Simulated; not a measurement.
# PtBr2, r2SCAN: a self-consistent calculation at fixed positions

Program: an electronic-structure code (development build), plane waves with its own PAW datasets. The system is an isolated atom, molecule or cluster in a periodic box.

## Input

Lengths are in Å, energies in eV and positions fractional. Keys for the starting density, mixing and convergence are left out.

```yaml
crystal:
  lattice:
    - [13.839966, 0.0, 0.0]
    - [0.0, 13.839966, 0.0]
    - [0.0, 0.0, 13.839966]
  atoms:
    - { symbol: Pt, position: [0.5, 0.5, 0.5] }
    - { symbol: Br, position: [0.5, 0.5, 0.330825106] }
    - { symbol: Br, position: [0.669174894, 0.5, 0.5] }
kpoints:
  mp_grid: { grid: [1, 1, 1], shift: [0.0, 0.0, 0.0] }
magnetization:
  spin_polarized: false
scf:
  occupations: { method: fermi_dirac }
  lower_state_search: "off"
hamiltonian:
  pseudopotentials: { kind: paw }
  xc: r2scan
basis:
  ecutwfc: 500
```

## Result

- Free energy: -18120.2233 eV per cell, -6040.0744 eV per atom (its zero depends on the PAW datasets)
- Energy extrapolated to zero smearing: -18120.2182 eV per cell
- Valence electrons: 32
- k-points at the start of the run: 1
- Spin: not polarised

Electrons near each atom are the smooth valence density's integral over a sphere (radii in Å: Pt 1.40, Br 1.40). The spheres may overlap, only waves up to 11 Å⁻¹ are summed, and the values aren't ionic charges.

| Atom | Electrons |
|---|---|
| Pt 1 | 16.84 |
| Br 2 | 6.08 |
| Br 3 | 6.08 |

Long-wave Fourier components of the smooth valence density, as its integral over the cell times exp(-iG·r), in electrons:

| h k l | d, Å | Re | Im |
|---|---|---|---|
| 0 0 1 | 13.840 | -27.5 | -6.00 |
| 0 1 0 | 13.840 | -30.9 | 0.00 |
| 1 0 0 | 13.840 | -27.5 | 6.00 |
| 0 1 1 | 9.786 | 26.6 | 5.73 |
| 0 1 -1 | 9.786 | 26.6 | -5.73 |
| 1 0 1 | 9.786 | 23.3 | 0.00 |
| 1 0 -1 | 9.786 | 23.3 | -11.5 |
| 1 1 0 | 9.786 | 26.6 | -5.73 |
| 1 -1 0 | 9.786 | 26.6 | -5.73 |
| 1 1 1 | 7.990 | -22.5 | 0.00 |
| 1 1 -1 | 7.990 | -22.6 | 11.0 |
| 1 -1 1 | 7.990 | -22.5 | 0.00 |
| 1 -1 -1 | 7.990 | -22.6 | 11.0 |
| 0 0 2 | 6.920 | 18.9 | 5.23 |

This state isn't known to be the ground state.
